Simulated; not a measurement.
# Cu2La2Se2O2, r2SCAN: a self-consistent calculation at fixed positions

Program: an electronic-structure code (development build), plane waves with its own PAW datasets. The cell matches entry 1532344 of the Crystallography Open Database, at 0.989 times its volume per atom.

## Input

Lengths are in Å, energies in eV and positions fractional. Keys for the starting density, mixing and convergence are left out.

```yaml
crystal:
  lattice:
    - [4.05181872, 0.0, 0.0]
    - [0.0, 4.05181872, 0.0]
    - [0.0, 0.0, 8.76440213]
  atoms:
    - { symbol: Cu, position: [0.25, 0.75, 0.5] }
    - { symbol: Cu, position: [0.75, 0.25, 0.5] }
    - { symbol: La, position: [0.25, 0.25, 0.1398] }
    - { symbol: La, position: [0.75, 0.75, 0.8602] }
    - { symbol: Se, position: [0.25, 0.25, 0.6698] }
    - { symbol: Se, position: [0.75, 0.75, 0.3302] }
    - { symbol: O, position: [0.25, 0.75, 0.0] }
    - { symbol: O, position: [0.75, 0.25, 0.0] }
kpoints:
  mp_grid: { grid: [5, 5, 2], shift: [0.5, 0.5, 0.5] }
magnetization:
  spin_polarized: true
scf:
  occupations: { method: fermi_dirac }
hamiltonian:
  pseudopotentials: { kind: paw }
  xc: r2scan
basis:
  ecutwfc: 500
```

## Result

- Free energy: -37897.8305 eV per cell, -4737.2288 eV per atom (its zero depends on the PAW datasets)
- Energy extrapolated to zero smearing: -37897.8305 eV per cell
- Valence electrons: 104
- k-points at the start of the run: 6
- Spin: collinear, with every site's spin moment under 0.01 μB

Electrons near each atom are the smooth valence density's integral over a sphere (radii in Å: Cu 1.40, La 1.40, Se 1.40, O 0.95). The spheres may overlap, only waves up to 11 Å⁻¹ are summed, and the values aren't ionic charges.

| Atom | Electrons |
|---|---|
| Cu 1 | 18.47 |
| Cu 2 | 18.47 |
| La 3 | 8.31 |
| La 4 | 8.31 |
| Se 5 | 15.17 |
| Se 6 | 15.17 |
| O 7 | 5.76 |
| O 8 | 5.76 |

Long-wave Fourier components of the smooth valence density, as its integral over the cell times exp(-iG·r), in electrons:

| h k l | d, Å | Re | Im |
|---|---|---|---|
| 0 0 1 | 8.764 | -27.4 | 0.00 |
| 0 0 2 | 4.382 | 27.5 | 0.00 |
| 0 1 1 | 3.678 | 13.2 | 0.00 |
| 0 1 -1 | 3.678 | -13.2 | 0.00 |
| 1 0 1 | 3.678 | 13.2 | 0.00 |
| 1 0 -1 | 3.678 | -13.2 | 0.00 |
| 0 1 2 | 2.975 | -26.1 | 0.00 |
| 0 1 -2 | 2.975 | 26.1 | 0.00 |
| 1 0 2 | 2.975 | -26.1 | 0.00 |
| 1 0 -2 | 2.975 | 26.1 | 0.00 |
| 0 0 3 | 2.921 | -5.18 | 0.00 |
| 1 1 0 | 2.865 | 8.93 | 0.00 |
| 1 -1 0 | 2.865 | -8.93 | 0.00 |
| 1 1 1 | 2.723 | -13.8 | 0.00 |

This state isn't known to be the ground state.
